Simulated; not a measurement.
# NaZn4As3, PBE: a self-consistent calculation at fixed positions

Program: an electronic-structure code (development build), plane waves with its own PAW datasets. The cell is strained, with displaced atoms. It was generated, and needn't be a real material.

## Input

Lengths are in Å, energies in eV and positions fractional. Keys for the starting density, mixing and convergence are left out.

```yaml
crystal:
  lattice:
    - [2.133052, 3.782852, -0.068648]
    - [-2.148653, 3.79186, -0.03853]
    - [-0.073922, -2.687466, 11.123558]
  atoms:
    - { symbol: Na, position: [0.48224, 0.508113, 0.501579] }
    - { symbol: Zn, position: [0.092725, 0.098269, 0.279698] }
    - { symbol: Zn, position: [0.914209, 0.903608, 0.722684] }
    - { symbol: Zn, position: [0.30247, 0.294239, 0.900302] }
    - { symbol: Zn, position: [0.692737, 0.699587, 0.094553] }
    - { symbol: As, position: [0.235967, 0.219872, 0.677246] }
    - { symbol: As, position: [0.779169, 0.768949, 0.319507] }
    - { symbol: As, position: [0.00373, 0.986647, 0.003379] }
kpoints:
  mp_grid: { grid: [5, 5, 2], shift: [0.5, 0.5, 0.0] }
magnetization:
  spin_polarized: false
scf:
  occupations: { method: fermi_dirac }
  lower_state_search: "off"
hamiltonian:
  pseudopotentials: { kind: paw }
  xc: pbe
basis:
  ecutwfc: 420
```

## Result

- Free energy: -29332.8742 eV per cell, -3666.6093 eV per atom (its zero depends on the PAW datasets)
- Energy extrapolated to zero smearing: -29332.8681 eV per cell
- Valence electrons: 102
- k-points at the start of the run: 26
- Spin: not polarised

Electrons near each atom are the smooth valence density's integral over a sphere (radii in Å: Na 1.40, Zn 1.40, As 1.40). The spheres may overlap, only waves up to 11 Å⁻¹ are summed, and the values aren't ionic charges.

| Atom | Electrons |
|---|---|
| Na 1 | 8.20 |
| Zn 2 | 11.17 |
| Zn 3 | 11.16 |
| Zn 4 | 11.10 |
| Zn 5 | 11.12 |
| As 6 | 14.13 |
| As 7 | 14.14 |
| As 8 | 14.01 |

Long-wave Fourier components of the smooth valence density, as its integral over the cell times exp(-iG·r), in electrons:

| h k l | d, Å | Re | Im |
|---|---|---|---|
| 0 0 1 | 11.084 | 8.14 | -0.02 |
| 0 0 2 | 5.542 | -8.05 | -0.52 |
| 1 1 -1 | 3.774 | 17.7 | -0.08 |
| 0 1 0 | 3.710 | 17.5 | 1.27 |
| 0 0 3 | 3.695 | 31.1 | -0.28 |
| 1 0 0 | 3.686 | 16.8 | -1.65 |
| 1 1 0 | 3.669 | -11.0 | 0.69 |
| 1 0 -1 | 3.651 | -11.4 | 2.01 |
| 0 1 -1 | 3.645 | -10.1 | 0.32 |
| 1 1 -2 | 3.484 | 28.9 | 1.27 |
| 0 1 1 | 3.404 | 28.5 | 1.44 |
| 1 0 1 | 3.362 | 28.4 | 0.05 |
| 1 0 -2 | 3.284 | -16.3 | -1.28 |
| 0 1 -2 | 3.258 | -16.5 | 1.84 |

This state isn't known to be the ground state.
